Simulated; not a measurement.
# Ir3ScSi, PBE: a self-consistent calculation at fixed positions

Program: an electronic-structure code (development build), plane waves with its own PAW datasets. The cell is a known structure type with other elements put in, then strained and with its atoms displaced. It was generated, and needn't be a real material.

## Input

Lengths are in Å, energies in eV and positions fractional. Keys for the starting density, mixing and convergence are left out.

```yaml
crystal:
  lattice:
    - [4.324691, -0.009168, 0.031081]
    - [-0.009168, 4.397043, 0.000395]
    - [0.031081, 0.000395, 4.236245]
  atoms:
    - { symbol: Ir, position: [0.034553, 0.48771, 0.496054] }
    - { symbol: Ir, position: [0.497268, 0.981478, 0.490365] }
    - { symbol: Ir, position: [0.499613, 0.508906, 0.957109] }
    - { symbol: Sc, position: [0.034915, 0.999104, 0.004188] }
    - { symbol: Si, position: [0.51293, 0.491089, 0.498273] }
kpoints:
  mp_grid: { grid: [4, 4, 4], shift: [0.0, 0.0, 0.5] }
magnetization:
  spin_polarized: false
scf:
  occupations: { method: cold, width: 0.0843 }
  lower_state_search: "off"
hamiltonian:
  pseudopotentials: { kind: paw }
  xc: pbe
basis:
  ecutwfc: 420
```

## Result

- Free energy: -38576.6903 eV per cell, -7715.3381 eV per atom (its zero depends on the PAW datasets)
- Energy extrapolated to zero smearing: -38576.6902 eV per cell
- Valence electrons: 66
- k-points at the start of the run: 32
- Spin: not polarised

Electrons near each atom are the smooth valence density's integral over a sphere (radii in Å: Ir 1.40, Sc 1.40, Si 1.40). The spheres may overlap, only waves up to 11 Å⁻¹ are summed, and the values aren't ionic charges.

| Atom | Electrons |
|---|---|
| Ir 1 | 16.28 |
| Ir 2 | 16.21 |
| Ir 3 | 16.39 |
| Sc 4 | 9.40 |
| Si 5 | 6.55 |

Long-wave Fourier components of the smooth valence density, as its integral over the cell times exp(-iG·r), in electrons:

| h k l | d, Å | Re | Im |
|---|---|---|---|
| 0 1 0 | 4.397 | -7.24 | 1.17 |
| 1 0 0 | 4.324 | -7.63 | -4.69 |
| 0 0 1 | 4.236 | -7.46 | 2.13 |
| 1 -1 0 | 3.090 | -2.35 | 3.02 |
| 1 1 0 | 3.077 | -2.61 | -1.89 |
| 0 1 1 | 3.051 | -2.32 | -3.04 |
| 0 1 -1 | 3.050 | -2.13 | 3.53 |
| 1 0 1 | 3.048 | -2.33 | -1.68 |
| 1 0 -1 | 3.004 | -2.12 | 3.38 |
| 1 -1 1 | 2.508 | 28.0 | -1.09 |
| 1 1 1 | 2.502 | 28.3 | 1.17 |
| 1 -1 -1 | 2.484 | 27.8 | -6.54 |
| 1 1 -1 | 2.477 | 27.9 | -4.31 |
| 0 2 0 | 2.199 | 24.6 | 1.92 |

This state isn't known to be the ground state.
